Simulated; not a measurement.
# Ir3OGe, a composed functional: a self-consistent calculation at fixed positions

Program: an electronic-structure code (development build), plane waves with its own PAW datasets. The cell is a known structure type with other elements put in, at an estimated volume. It was generated, and needn't be a real material.

## Input

Lengths are in Å, energies in eV and positions fractional. Keys for the starting density, mixing and convergence are left out.

```yaml
crystal:
  lattice:
    - [4.15074673, 0.0, 0.0]
    - [0.0, 4.15074673, 0.0]
    - [0.0, 0.0, 4.15074673]
  atoms:
    - { symbol: Ir, position: [0.5, 0.5, 0.0] }
    - { symbol: Ir, position: [0.0, 0.5, 0.5] }
    - { symbol: Ir, position: [0.5, 0.0, 0.5] }
    - { symbol: O, position: [0.5, 0.5, 0.5] }
    - { symbol: Ge, position: [0.0, 0.0, 0.0] }
kpoints:
  mp_grid: { grid: [4, 4, 4], shift: [0.0, 0.0, 0.0] }
magnetization:
  spin_polarized: false
scf:
  occupations: { method: fermi_dirac }
  lower_state_search: "off"
hamiltonian:
  pseudopotentials: { kind: paw }
  xc: { exchange: { b88: 0.78, pbe: 0.22 }, correlation: lda }
basis:
  ecutwfc: 420
```

## Result

- Free energy: -41075.6286 eV per cell, -8215.1257 eV per atom (its zero depends on the PAW datasets)
- Energy extrapolated to zero smearing: -41075.5533 eV per cell
- Valence electrons: 71
- k-points at the start of the run: 10
- Spin: not polarised

Electrons near each atom are the smooth valence density's integral over a sphere (radii in Å: Ir 1.40, O 0.95, Ge 1.40). The spheres may overlap, only waves up to 11 Å⁻¹ are summed, and the values aren't ionic charges.

| Atom | Electrons |
|---|---|
| Ir 1 | 16.07 |
| Ir 2 | 16.07 |
| Ir 3 | 16.07 |
| O 4 | 5.90 |
| Ge 5 | 12.74 |

Long-wave Fourier components of the smooth valence density, as its integral over the cell times exp(-iG·r), in electrons:

| h k l | d, Å | Re | Im |
|---|---|---|---|
| 0 0 1 | 4.151 | -6.31 | 0.00 |
| 0 1 0 | 4.151 | -6.31 | 0.00 |
| 1 0 0 | 4.151 | -6.31 | 0.00 |
| 0 1 1 | 2.935 | 3.83 | 0.00 |
| 0 1 -1 | 2.935 | 3.83 | 0.00 |
| 1 0 1 | 2.935 | 3.83 | 0.00 |
| 1 0 -1 | 2.935 | 3.83 | 0.00 |
| 1 1 0 | 2.935 | 3.83 | 0.00 |
| 1 -1 0 | 2.935 | 3.83 | 0.00 |
| 1 1 1 | 2.396 | 27.7 | 0.00 |
| 1 1 -1 | 2.396 | 27.7 | 0.00 |
| 1 -1 1 | 2.396 | 27.7 | 0.00 |
| 1 -1 -1 | 2.396 | 27.7 | 0.00 |
| 0 0 2 | 2.075 | 29.0 | 0.00 |

This state isn't known to be the ground state.
